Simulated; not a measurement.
# Co3Nb3Ni8, PBE: a self-consistent calculation at fixed positions

Program: an electronic-structure code (development build), plane waves with its own PAW datasets. The cell is a stack of two films. It was generated, and needn't be a real material.

## Input

Lengths are in Å, energies in eV and positions fractional. Keys for the starting density, mixing and convergence are left out.

```yaml
crystal:
  lattice:
    - [2.819549, -0.005176, -0.010556]
    - [-0.64932, 2.644637, 0.011741]
    - [-0.09466, 0.089105, 25.00584]
  atoms:
    - { symbol: Co, position: [0.737264, 0.347223, 0.044323] }
    - { symbol: Co, position: [0.680777, 0.415802, 0.196218] }
    - { symbol: Co, position: [0.76177, 0.434542, 0.344424] }
    - { symbol: Nb, position: [0.190794, 0.892674, 0.109488] }
    - { symbol: Nb, position: [0.252519, 0.9669, 0.267871] }
    - { symbol: Nb, position: [0.28859, 0.893807, 0.416116] }
    - { symbol: Ni, position: [0.777827, 0.898732, 0.506617] }
    - { symbol: Ni, position: [0.466484, 0.230855, 0.568672] }
    - { symbol: Ni, position: [0.118373, 0.501033, 0.636003] }
    - { symbol: Ni, position: [0.771136, 0.871142, 0.696958] }
    - { symbol: Ni, position: [0.424097, 0.177721, 0.764761] }
    - { symbol: Ni, position: [0.111837, 0.53729, 0.824393] }
    - { symbol: Ni, position: [0.804251, 0.839306, 0.890518] }
    - { symbol: Ni, position: [0.466415, 0.214359, 0.954149] }
kpoints:
  mp_grid: { grid: [7, 7, 1], shift: [0.5, 0.0, 0.5] }
magnetization:
  spin_polarized: false
scf:
  occupations: { method: fermi_dirac }
  lower_state_search: "off"
hamiltonian:
  pseudopotentials: { kind: paw }
  xc: pbe
basis:
  ecutwfc: 420
```

## Result

- Free energy: -75747.2624 eV per cell, -5410.5187 eV per atom (its zero depends on the PAW datasets)
- Energy extrapolated to zero smearing: -75746.8552 eV per cell
- Valence electrons: 234
- k-points at the start of the run: 25
- Spin: not polarised

Electrons near each atom are the smooth valence density's integral over a sphere (radii in Å: Co 1.39, Nb 1.40, Ni 1.38). The spheres may overlap, only waves up to 11 Å⁻¹ are summed, and the values aren't ionic charges.

| Atom | Electrons |
|---|---|
| Co 1 | 16.91 |
| Co 2 | 16.85 |
| Co 3 | 17.02 |
| Nb 4 | 11.68 |
| Nb 5 | 11.69 |
| Nb 6 | 11.59 |
| Ni 7 | 17.80 |
| Ni 8 | 17.95 |
| Ni 9 | 17.89 |
| Ni 10 | 17.87 |
| Ni 11 | 17.96 |
| Ni 12 | 18.04 |
| Ni 13 | 17.88 |
| Ni 14 | 17.55 |

Long-wave Fourier components of the smooth valence density, as its integral over the cell times exp(-iG·r), in electrons:

| h k l | d, Å | Re | Im |
|---|---|---|---|
| 0 0 1 | 25.005 | -1.25 | 26.9 |
| 0 0 2 | 12.502 | -5.53 | -1.28 |
| 0 0 3 | 8.335 | -0.12 | 9.81 |
| 0 0 4 | 6.251 | -3.10 | -8.10 |
| 0 0 5 | 5.001 | -1.66 | 6.46 |
| 0 0 6 | 4.168 | 1.81 | -16.3 |
| 0 0 7 | 3.572 | -27.5 | 1.60 |
| 0 0 8 | 3.126 | -14.3 | -0.87 |
| 0 0 9 | 2.778 | -4.49 | 5.28 |
| 1 0 0 | 2.737 | -13.6 | 26.5 |
| 1 0 -1 | 2.722 | -15.5 | -0.33 |
| 1 0 1 | 2.719 | 9.31 | 7.38 |
| 1 0 -2 | 2.677 | -8.79 | 8.77 |
| 1 0 2 | 2.671 | -11.7 | 15.0 |

This state isn't known to be the ground state.
